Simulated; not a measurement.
# P8Hf4, a composed functional: a self-consistent calculation at fixed positions

Program: an electronic-structure code (development build), plane waves with its own PAW datasets. The cell is a known structure type with other elements put in, then strained and with its atoms displaced. It was generated, and needn't be a real material.

## Input

Lengths are in Å, energies in eV and positions fractional. Keys for the starting density, mixing and convergence are left out.

```yaml
crystal:
  lattice:
    - [0.020165, 3.905663, 0.005917]
    - [3.897599, 0.020165, 0.026252]
    - [1.876329, 1.944306, -12.307074]
  atoms:
    - { symbol: P, position: [0.199742, 0.175864, 0.474623] }
    - { symbol: P, position: [0.945368, 0.490952, 0.013697] }
    - { symbol: P, position: [0.502346, 0.013865, 0.002884] }
    - { symbol: P, position: [0.690454, 0.756596, 0.487531] }
    - { symbol: P, position: [0.395419, 0.428851, 0.169464] }
    - { symbol: P, position: [0.072059, 0.491392, 0.706122] }
    - { symbol: P, position: [0.492678, 0.897635, 0.320167] }
    - { symbol: P, position: [0.536929, 0.606576, 0.826668] }
    - { symbol: Hf, position: [0.032056, 0.013776, 0.85056] }
    - { symbol: Hf, position: [0.90239, 0.379217, 0.343065] }
    - { symbol: Hf, position: [0.70117, 0.106543, 0.664163] }
    - { symbol: Hf, position: [0.003843, 0.962656, 0.143999] }
kpoints:
  mp_grid: { grid: [5, 5, 2], shift: [0.0, 0.5, 0.5] }
magnetization:
  spin_polarized: false
scf:
  occupations: { method: fermi_dirac }
  lower_state_search: "off"
hamiltonian:
  pseudopotentials: { kind: paw }
  xc: { exchange: r2scan, correlation: pbe }
basis:
  ecutwfc: 500
```

## Result

- Free energy: -68997.1686 eV per cell, -5749.7640 eV per atom (its zero depends on the PAW datasets)
- Energy extrapolated to zero smearing: -68997.0584 eV per cell
- Valence electrons: 144
- k-points at the start of the run: 25
- Spin: not polarised

Electrons near each atom are the smooth valence density's integral over a sphere (radii in Å: P 1.39, Hf 1.40). The spheres may overlap, only waves up to 11 Å⁻¹ are summed, and the values aren't ionic charges.

| Atom | Electrons |
|---|---|
| P 1 | 4.93 |
| P 2 | 4.80 |
| P 3 | 4.82 |
| P 4 | 4.73 |
| P 5 | 4.87 |
| P 6 | 5.14 |
| P 7 | 4.94 |
| P 8 | 4.87 |
| Hf 9 | 24.33 |
| Hf 10 | 24.46 |
| Hf 11 | 24.22 |
| Hf 12 | 24.39 |

Long-wave Fourier components of the smooth valence density, as the integral over the cell of the density times exp(-iG·r), in electrons:

| h k l | d, Å | Re | Im |
|---|---|---|---|
| 0 0 1 | 12.322 | 4.84 | -0.13 |
| 0 0 2 | 6.161 | -27.4 | 2.39 |
| 0 0 3 | 4.107 | 2.01 | -9.26 |
| 1 0 0 | 3.859 | 44.8 | 24.6 |
| 0 1 0 | 3.857 | 36.7 | -21.4 |
| 1 0 1 | 3.856 | 11.0 | -32.6 |
| 0 1 1 | 3.841 | 23.2 | 36.8 |
| 0 1 -1 | 3.539 | 16.7 | -7.24 |
| 1 0 -1 | 3.531 | 20.4 | -3.05 |
| 1 0 2 | 3.523 | -4.56 | 5.76 |
| 0 1 2 | 3.503 | -3.11 | -13.1 |
| 0 0 4 | 3.081 | -46.4 | 0.62 |
| 0 1 -2 | 3.077 | -12.2 | 29.7 |
| 1 0 -2 | 3.065 | -18.1 | -23.6 |

This state isn't known to be the ground state.
